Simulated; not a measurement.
# Sr3Sb4Li4, r2SCAN: a self-consistent calculation at fixed positions

Program: an electronic-structure code (development build), plane waves with its own PAW datasets. The cell is strained, with displaced atoms. It was generated, and needn't be a real material.

## Input

Lengths are in Å, energies in eV and positions fractional. Keys for the starting density, mixing and convergence are left out.

```yaml
crystal:
  lattice:
    - [0.015977, 4.693359, -0.055559]
    - [0.047495, -0.085388, 7.57361]
    - [7.914562, 2.415303, -3.76443]
  atoms:
    - { symbol: Sr, position: [0.504174, 0.992461, 0.000658] }
    - { symbol: Sb, position: [0.993004, 0.303758, 0.979255] }
    - { symbol: Sb, position: [0.011176, 0.683003, 0.993026] }
    - { symbol: Sb, position: [0.297214, 0.208411, 0.410255] }
    - { symbol: Sb, position: [0.700241, 0.791373, 0.576667] }
    - { symbol: Sr, position: [0.361668, 0.627917, 0.256136] }
    - { symbol: Sr, position: [0.624835, 0.362614, 0.737369] }
    - { symbol: Li, position: [0.827203, 0.357135, 0.361029] }
    - { symbol: Li, position: [0.167647, 0.016293, 0.646925] }
    - { symbol: Li, position: [0.820429, 0.973756, 0.356683] }
    - { symbol: Li, position: [0.15488, 0.628601, 0.642409] }
kpoints:
  mp_grid: { grid: [4, 3, 3], shift: [0.5, 0.5, 0.0] }
magnetization:
  spin_polarized: false
scf:
  occupations: { method: gaussian, width: 0.0489 }
  lower_state_search: "off"
hamiltonian:
  pseudopotentials: { kind: paw }
  xc: r2scan
basis:
  ecutwfc: 500
```

## Result

- Free energy: -37493.5842 eV per cell, -3408.5077 eV per atom (its zero depends on the PAW datasets)
- Energy extrapolated to zero smearing: -37493.5842 eV per cell
- Valence electrons: 102
- k-points at the start of the run: 18
- Spin: not polarised

Electrons near each atom are the smooth valence density's integral over a sphere (radii in Å: Sr 1.40, Sb 1.40, Li 1.40). The spheres may overlap, only waves up to 11 Å⁻¹ are summed, and the values aren't ionic charges.

| Atom | Electrons |
|---|---|
| Sr 1 | 8.03 |
| Sb 2 | 13.25 |
| Sb 3 | 13.25 |
| Sb 4 | 13.26 |
| Sb 5 | 13.25 |
| Sr 6 | 8.00 |
| Sr 7 | 8.03 |
| Li 8 | 2.69 |
| Li 9 | 2.71 |
| Li 10 | 2.68 |
| Li 11 | 2.67 |

Long-wave Fourier components of the smooth valence density, as its integral over the cell times exp(-iG·r), in electrons:

| h k l | d, Å | Re | Im |
|---|---|---|---|
| 0 0 1 | 7.930 | 4.28 | 1.44 |
| 0 1 0 | 6.867 | -4.08 | -0.36 |
| 0 1 -1 | 6.799 | -5.81 | 0.66 |
| 1 0 1 | 4.508 | 5.47 | 1.20 |
| 1 0 0 | 4.491 | 4.87 | -0.36 |
| 0 1 1 | 4.361 | -10.2 | -0.96 |
| 0 1 -2 | 4.309 | -13.4 | 2.75 |
| 1 -1 1 | 4.031 | -22.8 | -0.53 |
| 0 0 2 | 3.965 | 24.4 | 4.15 |
| 1 1 0 | 3.948 | -20.0 | 0.60 |
| 0 2 -1 | 3.786 | 17.6 | -0.28 |
| 1 -1 0 | 3.594 | 0.54 | 0.96 |
| 1 -1 2 | 3.592 | -0.18 | 0.91 |
| 1 1 1 | 3.552 | 4.71 | -0.12 |

This state isn't known to be the ground state.
